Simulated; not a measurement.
# Zr4As8, PBE: a self-consistent calculation at fixed positions

Program: an electronic-structure code (development build), plane waves with its own PAW datasets. The cell is strained, with displaced atoms. It was generated, and needn't be a real material.

## Input

Lengths are in Å, energies in eV and positions fractional. Keys for the starting density, mixing and convergence are left out.

```yaml
crystal:
  lattice:
    - [9.360021, 0.065639, -0.111686]
    - [0.049453, 7.004754, 0.057389]
    - [-0.045642, 0.031129, 3.692217]
  atoms:
    - { symbol: Zr, position: [0.838957, 0.225013, 0.283062] }
    - { symbol: Zr, position: [0.159756, 0.789199, 0.774765] }
    - { symbol: Zr, position: [0.33456, 0.279515, 0.740166] }
    - { symbol: Zr, position: [0.65218, 0.710175, 0.279465] }
    - { symbol: As, position: [0.151097, 0.079656, 0.24679] }
    - { symbol: As, position: [0.863032, 0.925708, 0.7465] }
    - { symbol: As, position: [0.648298, 0.408219, 0.774429] }
    - { symbol: As, position: [0.364469, 0.590443, 0.271776] }
    - { symbol: As, position: [0.542708, 0.117922, 0.275452] }
    - { symbol: As, position: [0.457348, 0.882996, 0.784276] }
    - { symbol: As, position: [0.048285, 0.37792, 0.773109] }
    - { symbol: As, position: [0.956738, 0.639726, 0.244893] }
kpoints:
  mp_grid: { grid: [2, 3, 5], shift: [0.0, 0.0, 0.5] }
magnetization:
  spin_polarized: false
scf:
  occupations: { method: fermi_dirac }
  lower_state_search: "off"
hamiltonian:
  pseudopotentials: { kind: paw }
  xc: pbe
basis:
  ecutwfc: 420
```

## Result

- Free energy: -55593.8984 eV per cell, -4632.8249 eV per atom (its zero depends on the PAW datasets)
- Energy extrapolated to zero smearing: -55593.8548 eV per cell
- Valence electrons: 168
- k-points at the start of the run: 16
- Spin: not polarised

Electrons near each atom are the smooth valence density's integral over a sphere (radii in Å: Zr 1.40, As 1.40). The spheres may overlap, only waves up to 11 Å⁻¹ are summed, and the values aren't ionic charges.

| Atom | Electrons |
|---|---|
| Zr 1 | 9.97 |
| Zr 2 | 9.99 |
| Zr 3 | 9.96 |
| Zr 4 | 9.95 |
| As 5 | 14.16 |
| As 6 | 14.10 |
| As 7 | 14.14 |
| As 8 | 14.12 |
| As 9 | 14.12 |
| As 10 | 14.15 |
| As 11 | 14.08 |
| As 12 | 14.06 |

Long-wave Fourier components of the smooth valence density, as its integral over the cell times exp(-iG·r), in electrons:

| h k l | d, Å | Re | Im |
|---|---|---|---|
| 1 0 0 | 9.357 | -0.62 | -0.95 |
| 0 1 0 | 7.003 | 2.55 | 0.14 |
| 1 1 0 | 5.646 | -2.34 | -1.26 |
| 1 -1 0 | 5.569 | -4.10 | -1.80 |
| 2 0 0 | 4.679 | 16.6 | -0.38 |
| 2 1 0 | 3.917 | -12.2 | 5.48 |
| 2 -1 0 | 3.865 | 13.8 | -3.22 |
| 0 0 1 | 3.691 | 0.61 | -0.06 |
| 0 2 0 | 3.502 | -3.00 | 0.14 |
| 1 0 -1 | 3.463 | 1.59 | -3.99 |
| 1 0 1 | 3.405 | 2.19 | -0.20 |
| 1 2 0 | 3.295 | -9.93 | 1.94 |
| 0 1 1 | 3.288 | 2.36 | 1.92 |
| 1 -2 0 | 3.264 | 6.96 | -2.47 |

This state isn't known to be the ground state.
